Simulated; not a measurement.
# NiAsMn, PBEsol: a self-consistent calculation at fixed positions

Program: an electronic-structure code (development build), plane waves with its own PAW datasets. The cell is a known structure type with other elements put in, then strained and with its atoms displaced. It was generated, and needn't be a real material.

## Input

Lengths are in Å, energies in eV and positions fractional. Keys for the starting density, mixing and convergence are left out.

```yaml
crystal:
  lattice:
    - [-0.015792, 2.855301, 2.790532]
    - [2.788561, -0.001941, 2.776681]
    - [2.788837, 2.841726, -0.002216]
  atoms:
    - { symbol: Ni, position: [0.474589, 0.606291, 0.486398] }
    - { symbol: As, position: [0.996863, 0.022003, 0.010291] }
    - { symbol: Mn, position: [0.16916, 0.288604, 0.287794] }
kpoints:
  mp_grid: { grid: [6, 6, 6], shift: [0.5, 0.0, 0.0] }
magnetization:
  spin_polarized: false
scf:
  occupations: { method: fermi_dirac, width: 0.1015 }
  lower_state_search: "off"
hamiltonian:
  pseudopotentials: { kind: paw }
  xc: pbesol
basis:
  ecutwfc: 420
```

## Result

- Free energy: -14486.0883 eV per cell, -4828.6961 eV per atom (its zero depends on the PAW datasets)
- Energy extrapolated to zero smearing: -14486.0057 eV per cell
- Valence electrons: 48
- k-points at the start of the run: 108
- Spin: not polarised

Electrons near each atom are the smooth valence density's integral over a sphere (radii in Å: Ni 1.38, As 1.40, Mn 1.40). The spheres may overlap, only waves up to 11 Å⁻¹ are summed, and the values aren't ionic charges.

| Atom | Electrons |
|---|---|
| Ni 1 | 17.68 |
| As 2 | 14.32 |
| Mn 3 | 15.05 |

Long-wave Fourier components of the smooth valence density, as the integral over the cell of the density times exp(-iG·r), in electrons:

| h k l | d, Å | Re | Im |
|---|---|---|---|
| 1 0 0 | 3.261 | 1.99 | -11.6 |
| 0 0 1 | 3.240 | -6.10 | -12.5 |
| 0 1 0 | 3.240 | -3.23 | -3.30 |
| 1 1 1 | 3.237 | -2.81 | 14.7 |
| 1 0 1 | 2.849 | 12.8 | 0.06 |
| 0 1 1 | 2.796 | 11.4 | -4.52 |
| 1 1 0 | 2.785 | 11.3 | -10.2 |
| 1 -1 0 | 2.001 | 19.6 | 14.0 |
| 2 1 1 | 1.996 | 23.5 | -0.09 |
| 1 1 2 | 1.990 | 23.9 | -6.72 |
| 0 1 -1 | 1.988 | 22.0 | -7.68 |
| 1 0 -1 | 1.979 | 22.8 | 6.36 |
| 1 2 1 | 1.968 | 18.5 | -12.9 |
| 2 0 1 | 1.717 | -6.70 | 0.66 |

This state isn't known to be the ground state. Spin polarisation was switched off, and a magnetic state may lie much lower.
